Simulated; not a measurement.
# Gd4C4B3, a composed functional: a self-consistent calculation at fixed positions

Program: an electronic-structure code (development build), plane waves with its own PAW datasets. The cell is strained, with displaced atoms. It was generated, and needn't be a real material.

## Input

Lengths are in Å, energies in eV and positions fractional. Keys for the starting density, mixing and convergence are left out.

```yaml
crystal:
  lattice:
    - [3.516965, 0.010591, 0.075371]
    - [-0.004183, 3.484306, -0.117723]
    - [-1.109422, -1.039758, 11.435102]
  atoms:
    - { symbol: Gd, position: [0.16468, 0.002038, 0.347414] }
    - { symbol: Gd, position: [0.810712, 0.035539, 0.648361] }
    - { symbol: Gd, position: [0.610872, 0.431553, 0.14063] }
    - { symbol: Gd, position: [0.412445, 0.56092, 0.864387] }
    - { symbol: C, position: [0.118489, 0.930034, 0.113801] }
    - { symbol: C, position: [0.879888, 0.063801, 0.878793] }
    - { symbol: C, position: [0.709509, 0.451727, 0.340001] }
    - { symbol: C, position: [0.307756, 0.547315, 0.669359] }
    - { symbol: B, position: [0.990242, 0.986196, 0.011693] }
    - { symbol: B, position: [0.72503, 0.456138, 0.446052] }
    - { symbol: B, position: [0.254894, 0.497736, 0.536215] }
kpoints:
  mp_grid: { grid: [5, 5, 2], shift: [0.0, 0.0, 0.5] }
magnetization:
  spin_polarized: false
scf:
  occupations: { method: fermi_dirac }
  lower_state_search: "off"
hamiltonian:
  pseudopotentials: { kind: paw }
  xc: { exchange: { b88: 0.89, slater: 0.11 }, correlation: pbe }
basis:
  ecutwfc: 420
```

## Result

- Free energy: -38750.1907 eV per cell, -3522.7446 eV per atom (its zero depends on the PAW datasets)
- Energy extrapolated to zero smearing: -38748.8024 eV per cell
- Valence electrons: 97
- k-points at the start of the run: 25
- Spin: not polarised

Electrons near each atom are the smooth valence density's integral over a sphere (radii in Å: Gd 1.40, C 1.06, B 1.15). The spheres may overlap, only waves up to 11 Å⁻¹ are summed, and the values aren't ionic charges.

| Atom | Electrons |
|---|---|
| Gd 1 | 16.14 |
| Gd 2 | 16.03 |
| Gd 3 | 16.15 |
| Gd 4 | 16.15 |
| C 5 | 4.27 |
| C 6 | 3.83 |
| C 7 | 4.47 |
| C 8 | 4.01 |
| B 9 | 3.98 |
| B 10 | 3.91 |
| B 11 | 3.14 |

Long-wave Fourier components of the smooth valence density, as its integral over the cell times exp(-iG·r), in electrons:

| h k l | d, Å | Re | Im |
|---|---|---|---|
| 0 0 1 | 11.415 | 1.23 | -0.88 |
| 0 0 2 | 5.707 | -10.8 | 0.26 |
| 0 0 3 | 3.805 | 4.05 | 0.28 |
| 1 0 0 | 3.508 | -4.93 | 2.45 |
| 0 1 0 | 3.459 | -0.24 | -3.58 |
| 0 1 -1 | 3.431 | -11.0 | 2.52 |
| 1 0 -1 | 3.426 | -8.91 | 2.19 |
| 1 0 1 | 3.284 | -15.6 | -2.27 |
| 0 1 1 | 3.203 | -20.5 | 1.86 |
| 0 1 -2 | 3.135 | 5.38 | 1.80 |
| 1 0 -2 | 3.095 | -19.3 | -0.54 |
| 1 0 2 | 2.892 | 22.4 | -0.28 |
| 0 0 4 | 2.854 | -40.0 | 0.02 |
| 0 1 2 | 2.808 | -7.85 | 0.00 |

This state isn't known to be the ground state.
